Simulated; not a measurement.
# Ba2PdO3, a composed functional: a self-consistent calculation at fixed positions

Program: an electronic-structure code (development build), plane waves with its own PAW datasets. The cell is strained, with displaced atoms. It was generated, and needn't be a real material.

## Input

Lengths are in Å, energies in eV and positions fractional. Keys for the starting density, mixing and convergence are left out.

```yaml
crystal:
  lattice:
    - [0.020151, -0.013278, 3.838298]
    - [-0.04638, -4.020736, 0.014122]
    - [6.45945, 2.092801, -1.891186]
  atoms:
    - { symbol: Ba, position: [0.343985, 0.344437, 0.683886], spin: 0.0 }
    - { symbol: Ba, position: [0.650479, 0.624991, 0.289606], spin: 0.0 }
    - { symbol: Pd, position: [0.97026, 0.926802, 0.985635], spin: 1.0 }
    - { symbol: O, position: [0.989401, 0.504237, 0.989337], spin: 0.0 }
    - { symbol: O, position: [0.195088, 0.12144, 0.285054], spin: 0.0 }
    - { symbol: O, position: [0.850339, 0.841803, 0.687427], spin: 0.0 }
kpoints:
  mp_grid: { grid: [3, 3, 2], shift: [0, 0, 0] }
magnetization:
  spin_polarized: true
scf:
  occupations: { method: fermi_dirac }
hamiltonian:
  pseudopotentials: { kind: paw }
  xc:
    exchange: pbe
    correlation: pbe
    exx: { coeff: 0.141, omega: 0.321 }
basis:
  ecutwfc: 420
```

## Result

The hybrid ran on the mesh above. Its free energy and density were then corrected to a 5×5×3 mesh, by adding the change that a PBE run showed between the two meshes.

- Free energy: -20583.2619 eV per cell, -3430.5436 eV per atom (its zero depends on the PAW datasets)
- Valence electrons: 56
- k-points at the start of the run: 10
- Spin: collinear, with every site's spin moment under 0.01 μB

Electrons near each atom are the smooth valence density's integral over a sphere (radii in Å: Ba 1.40, Pd 1.40, O 0.95). The spheres may overlap, only waves up to 11 Å⁻¹ are summed, and the values aren't ionic charges.

| Atom | Electrons |
|---|---|
| Ba 1 | 7.46 |
| Ba 2 | 7.47 |
| Pd 3 | 18.28 |
| O 4 | 5.87 |
| O 5 | 5.70 |
| O 6 | 5.70 |

Long-wave Fourier components of the smooth valence density, as its integral over the cell times exp(-iG·r), in electrons:

| h k l | d, Å | Re | Im |
|---|---|---|---|
| 0 0 1 | 6.445 | 13.4 | 1.12 |
| 0 1 -1 | 3.863 | 7.88 | 5.48 |
| 0 1 0 | 3.812 | 7.21 | 6.30 |
| 1 0 0 | 3.689 | 17.2 | 2.04 |
| 1 0 -1 | 3.668 | 19.5 | 0.04 |
| 0 0 2 | 3.222 | 2.84 | 0.45 |
| 0 1 -2 | 2.970 | 4.48 | 3.95 |
| 0 1 1 | 2.902 | 3.05 | 5.17 |
| 1 0 1 | 2.878 | 12.4 | 4.76 |
| 1 0 -2 | 2.847 | 13.7 | 1.35 |
| 1 1 -1 | 2.786 | 19.4 | 5.05 |
| 1 -1 0 | 2.766 | 20.1 | -5.90 |
| 1 1 -2 | 2.565 | 1.20 | 5.33 |
| 1 -1 1 | 2.564 | -0.07 | -1.75 |

This state isn't known to be the ground state.
